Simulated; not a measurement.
# Ba4Co4S8, a composed functional: a self-consistent calculation at fixed positions

Program: an electronic-structure code (development build), plane waves with its own PAW datasets. The cell is a slab in vacuum. It was generated, and needn't be a real material.

## Input

Lengths are in Å, energies in eV and positions fractional. Keys for the starting density, mixing and convergence are left out.

```yaml
crystal:
  lattice:
    - [4.473213, 0.0, 0.0]
    - [-0.080092, 4.495489, 0.0]
    - [0.0, 0.0, 34.33354824]
  atoms:
    - { symbol: Ba, position: [0.750497, 0.739084, 0.24757127] }
    - { symbol: Ba, position: [0.747139, 0.80463, 0.50035342] }
    - { symbol: Ba, position: [0.242857, 0.257136, 0.40283583] }
    - { symbol: Ba, position: [0.361508, 0.268643, 0.65941465] }
    - { symbol: Co, position: [0.751331, 0.77404, 0.34683947] }
    - { symbol: Co, position: [0.785452, 0.77272, 0.60324903] }
    - { symbol: Co, position: [0.252957, 0.267504, 0.30260847] }
    - { symbol: Co, position: [0.323182, 0.309299, 0.56207809] }
    - { symbol: S, position: [0.767165, 0.762537, 0.4080062] }
    - { symbol: S, position: [0.790647, 0.757953, 0.67600872] }
    - { symbol: S, position: [0.293391, 0.252117, 0.49456163] }
    - { symbol: S, position: [0.287753, 0.286023, 0.75242873] }
    - { symbol: S, position: [0.286595, 0.728496, 0.32241698] }
    - { symbol: S, position: [0.328597, 0.775656, 0.58148302] }
    - { symbol: S, position: [0.784166, 0.271866, 0.32186452] }
    - { symbol: S, position: [0.808159, 0.318229, 0.57902792] }
kpoints:
  mp_grid: { grid: [4, 4, 1], shift: [0.5, 0.0, 0.0] }
magnetization:
  spin_polarized: false
scf:
  occupations: { method: cold, width: 0.2714 }
  lower_state_search: "off"
hamiltonian:
  pseudopotentials: { kind: paw }
  xc: { exchange: pbe, correlation: vwn5 }
efield:
  axis: 3
  dipole_correction: true
basis:
  ecutwfc: 420
```

## Result

- Free energy: -52042.7875 eV per cell, -3252.6742 eV per atom (its zero depends on the PAW datasets)
- Energy extrapolated to zero smearing: -52042.8195 eV per cell
- Valence electrons: 156
- k-points at the start of the run: 8
- Spin: not polarised

Electrons near each atom are the smooth valence density's integral over a sphere (radii in Å: Ba 1.40, Co 1.39, S 1.32). The spheres may overlap, only waves up to 11 Å⁻¹ are summed, and the values aren't ionic charges.

| Atom | Electrons |
|---|---|
| Ba 1 | 7.34 |
| Ba 2 | 7.40 |
| Ba 3 | 7.39 |
| Ba 4 | 7.39 |
| Co 5 | 16.93 |
| Co 6 | 16.74 |
| Co 7 | 16.77 |
| Co 8 | 16.88 |
| S 9 | 5.56 |
| S 10 | 5.24 |
| S 11 | 5.45 |
| S 12 | 4.81 |
| S 13 | 5.51 |
| S 14 | 5.55 |
| S 15 | 5.48 |
| S 16 | 5.51 |

Long-wave Fourier components of the smooth valence density, as its integral over the cell times exp(-iG·r), in electrons:

| h k l | d, Å | Re | Im |
|---|---|---|---|
| 0 0 1 | 34.334 | -96.8 | -17.6 |
| 0 0 2 | 17.167 | -5.48 | -1.23 |
| 0 0 3 | 11.444 | 42.5 | 37.9 |
| 0 0 4 | 8.583 | -18.8 | -49.5 |
| 0 0 5 | 6.867 | -0.72 | 26.3 |
| 0 0 6 | 5.722 | -2.38 | 4.98 |
| 0 0 7 | 4.905 | 10.3 | -18.6 |
| 0 1 0 | 4.495 | -4.71 | 0.89 |
| 1 0 0 | 4.473 | -8.20 | 2.88 |
| 0 1 1 | 4.457 | 6.13 | -3.01 |
| 0 1 -1 | 4.457 | -1.58 | -0.09 |
| 1 0 1 | 4.435 | 9.11 | -7.13 |
| 1 0 -1 | 4.435 | 3.15 | 1.10 |
| 0 1 2 | 4.349 | 1.04 | 3.19 |

This state isn't known to be the ground state.
